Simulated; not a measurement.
# O6Nd2Al2, r2SCAN: a self-consistent calculation at fixed positions

Program: an electronic-structure code (development build), plane waves with its own PAW datasets. The cell is strained, with displaced atoms. It was generated, and needn't be a real material.

## Input

Lengths are in Å, energies in eV and positions fractional. Keys for the starting density, mixing and convergence are left out.

```yaml
crystal:
  lattice:
    - [2.666544, 1.520831, 4.334472]
    - [-2.73538, 1.483367, 4.390222]
    - [-0.066864, -3.083729, 4.390647]
  atoms:
    - { symbol: O, position: [0.794954, 0.688659, 0.269739] }
    - { symbol: O, position: [0.249905, 0.781601, 0.699971] }
    - { symbol: O, position: [0.694271, 0.264098, 0.798296] }
    - { symbol: O, position: [0.202827, 0.319464, 0.714327] }
    - { symbol: O, position: [0.714179, 0.218284, 0.258873] }
    - { symbol: O, position: [0.282194, 0.753311, 0.194614] }
    - { symbol: Nd, position: [0.25493, 0.218993, 0.271549] }
    - { symbol: Nd, position: [0.756425, 0.75493, 0.753157] }
    - { symbol: Al, position: [0.951193, 0.048881, 0.043257] }
    - { symbol: Al, position: [0.480065, 0.53682, 0.479371] }
kpoints:
  mp_grid: { grid: [4, 4, 4], shift: [0.5, 0.5, 0.0] }
magnetization:
  spin_polarized: false
scf:
  occupations: { method: fermi_dirac, width: 0.0932 }
  lower_state_search: standard
hamiltonian:
  pseudopotentials: { kind: paw }
  xc: r2scan
basis:
  ecutwfc: 500
```

## Result

- Free energy: -19193.8819 eV per cell, -1919.3882 eV per atom (its zero depends on the PAW datasets)
- Energy extrapolated to zero smearing: -19193.5209 eV per cell
- Valence electrons: 70
- k-points at the start of the run: 32
- Spin: not polarised

Electrons near each atom are the smooth valence density's integral over a sphere (radii in Å: O 0.95, Nd 1.40, Al 1.40). The spheres may overlap, only waves up to 11 Å⁻¹ are summed, and the values aren't ionic charges.

| Atom | Electrons |
|---|---|
| O 1 | 5.82 |
| O 2 | 5.81 |
| O 3 | 5.79 |
| O 4 | 5.82 |
| O 5 | 5.98 |
| O 6 | 5.84 |
| Nd 7 | 11.51 |
| Nd 8 | 11.44 |
| Al 9 | 4.79 |
| Al 10 | 4.25 |

Long-wave Fourier components of the smooth valence density, as its integral over the cell times exp(-iG·r), in electrons:

| h k l | d, Å | Re | Im |
|---|---|---|---|
| 0 1 0 | 4.378 | -0.47 | 0.23 |
| 1 0 0 | 4.376 | -1.03 | -0.13 |
| 1 1 1 | 4.371 | 1.60 | 0.13 |
| 0 0 1 | 4.345 | -1.50 | -0.63 |
| 0 1 1 | 3.854 | -5.60 | -2.20 |
| 1 0 1 | 3.759 | -5.74 | 4.18 |
| 1 1 0 | 3.736 | -5.08 | 0.62 |
| 1 -1 0 | 2.700 | 1.60 | -2.77 |
| 1 2 1 | 2.689 | 4.19 | -1.85 |
| 1 1 2 | 2.682 | 4.21 | -4.29 |
| 1 0 -1 | 2.676 | 2.02 | 1.54 |
| 2 1 1 | 2.656 | 3.10 | 0.94 |
| 0 1 -1 | 2.645 | 3.91 | 1.75 |
| 0 2 1 | 2.319 | -10.4 | -0.07 |

This state isn't known to be the ground state.
